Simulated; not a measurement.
# NiS, a composed functional: a self-consistent calculation at fixed positions

Program: an electronic-structure code (development build), plane waves with its own PAW datasets. The cell is a crystal's, with a point defect. It was generated, and needn't be a real material.

## Input

Lengths are in Å, energies in eV and positions fractional. Keys for the starting density, mixing and convergence are left out.

```yaml
crystal:
  lattice:
    - [-0.000985, 2.563103, 2.559908]
    - [2.550988, 0.006384, 2.552539]
    - [2.554681, 2.559426, 0.002691]
  atoms:
    - { symbol: Ni, position: [0.033242, 0.977889, 0.040662] }
    - { symbol: S, position: [0.586902, 0.444058, 0.486106] }
kpoints:
  mp_grid: { grid: [6, 6, 6], shift: [0.0, 0.0, 0.5] }
magnetization:
  spin_polarized: false
scf:
  occupations: { method: fermi_dirac }
  lower_state_search: "off"
hamiltonian:
  pseudopotentials: { kind: paw }
  xc: { exchange: r2scan, correlation: pbesol }
basis:
  ecutwfc: 500
```

## Result

- Free energy: -6758.4307 eV per cell, -3379.2153 eV per atom (its zero depends on the PAW datasets)
- Energy extrapolated to zero smearing: -6758.3993 eV per cell
- Valence electrons: 24
- k-points at the start of the run: 108
- Spin: not polarised

Electrons near each atom are the smooth valence density's integral over a sphere (radii in Å: Ni 1.38, S 1.32). The spheres may overlap, only waves up to 11 Å⁻¹ are summed, and the values aren't ionic charges.

| Atom | Electrons |
|---|---|
| Ni 1 | 17.23 |
| S 2 | 5.30 |

Long-wave Fourier components of the smooth valence density, as the integral over the cell of the density times exp(-iG·r), in electrons:

| h k l | d, Å | Re | Im |
|---|---|---|---|
| 1 0 0 | 2.955 | 11.0 | -1.44 |
| 1 1 1 | 2.954 | 10.2 | -4.06 |
| 0 0 1 | 2.950 | 10.5 | -3.66 |
| 0 1 0 | 2.944 | 11.0 | 0.97 |
| 1 0 1 | 2.558 | 12.8 | -6.40 |
| 1 1 0 | 2.555 | 14.2 | -1.21 |
| 0 1 1 | 2.553 | 14.0 | -0.72 |
| 2 1 1 | 1.811 | 8.66 | -5.18 |
| 1 1 2 | 1.808 | 8.48 | -5.32 |
| 1 0 -1 | 1.808 | 9.98 | 0.22 |
| 1 -1 0 | 1.806 | 9.33 | -3.60 |
| 1 2 1 | 1.804 | 9.87 | -1.70 |
| 0 1 -1 | 1.804 | 9.29 | 3.81 |
| 2 1 2 | 1.544 | 5.75 | -5.84 |

This state isn't known to be the ground state. Spin polarisation was switched off, and a magnetic state may lie much lower.
